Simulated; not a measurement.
# K2F6RhNa, HSE06: a self-consistent calculation at fixed positions

Program: an electronic-structure code (development build), plane waves with its own PAW datasets. The cell is strained, with displaced atoms. It was generated, and needn't be a real material.

## Input

Lengths are in Å, energies in eV and positions fractional. Keys for the starting density, mixing and convergence are left out.

```yaml
crystal:
  lattice:
    - [0.185067, 4.206968, 4.296516]
    - [4.341961, 0.112298, 4.369285]
    - [4.336321, 4.274097, 0.117938]
  atoms:
    - { symbol: K, position: [0.253634, 0.251239, 0.247859] }
    - { symbol: K, position: [0.744934, 0.746333, 0.751008] }
    - { symbol: F, position: [0.760902, 0.232956, 0.2361] }
    - { symbol: F, position: [0.235098, 0.76237, 0.237896] }
    - { symbol: F, position: [0.240269, 0.757604, 0.760218] }
    - { symbol: F, position: [0.773178, 0.228666, 0.757414] }
    - { symbol: F, position: [0.232931, 0.24369, 0.761119] }
    - { symbol: F, position: [0.751758, 0.763229, 0.2424] }
    - { symbol: Rh, position: [0.995686, 0.004556, 0.992435] }
    - { symbol: Na, position: [0.495086, 0.498974, 0.502801] }
kpoints:
  mp_grid: { grid: [2, 2, 2], shift: [0, 0, 0] }
magnetization:
  spin_polarized: false
scf:
  occupations: { method: cold, width: 0.0265 }
hamiltonian:
  pseudopotentials: { kind: paw }
  xc: hse06
basis:
  ecutwfc: 420
```

## Result

The hybrid ran on the mesh above. Its free energy and density were then corrected to a 4×4×4 mesh, by adding the change that a PBE run showed between the two meshes.

- Free energy: -15825.4564 eV per cell, -1582.5456 eV per atom (its zero depends on the PAW datasets)
- Valence electrons: 86
- k-points at the start of the run: 8
- Spin: not polarised

Electrons near each atom are the smooth valence density's integral over a sphere (radii in Å: K 1.40, F 0.96, Rh 1.40, Na 1.40). The spheres may overlap, only waves up to 11 Å⁻¹ are summed, and the values aren't ionic charges.

| Atom | Electrons |
|---|---|
| K 1 | 7.80 |
| K 2 | 7.80 |
| F 3 | 6.74 |
| F 4 | 6.74 |
| F 5 | 6.73 |
| F 6 | 6.77 |
| F 7 | 6.73 |
| F 8 | 6.72 |
| Rh 9 | 16.42 |
| Na 10 | 8.53 |

Long-wave Fourier components of the smooth valence density, as its integral over the cell times exp(-iG·r), in electrons:

| h k l | d, Å | Re | Im |
|---|---|---|---|
| 1 1 1 | 5.049 | 9.50 | 0.55 |
| 0 1 0 | 4.872 | 8.94 | -0.35 |
| 0 0 1 | 4.868 | 8.64 | 0.77 |
| 1 0 0 | 4.764 | 8.67 | 0.10 |
| 1 1 0 | 4.271 | 20.3 | 0.13 |
| 0 1 1 | 4.241 | 20.3 | -0.38 |
| 1 0 1 | 4.181 | 20.3 | 1.66 |
| 1 2 1 | 3.078 | 16.8 | 0.43 |
| 1 1 2 | 3.042 | 16.6 | 0.36 |
| 2 1 1 | 3.002 | 16.4 | 1.09 |
| 0 1 -1 | 2.974 | 16.3 | -0.42 |
| 1 0 -1 | 2.944 | 16.1 | -0.81 |
| 1 -1 0 | 2.917 | 16.1 | 2.40 |
| 1 2 2 | 2.620 | 1.23 | 0.36 |

This state isn't known to be the ground state.
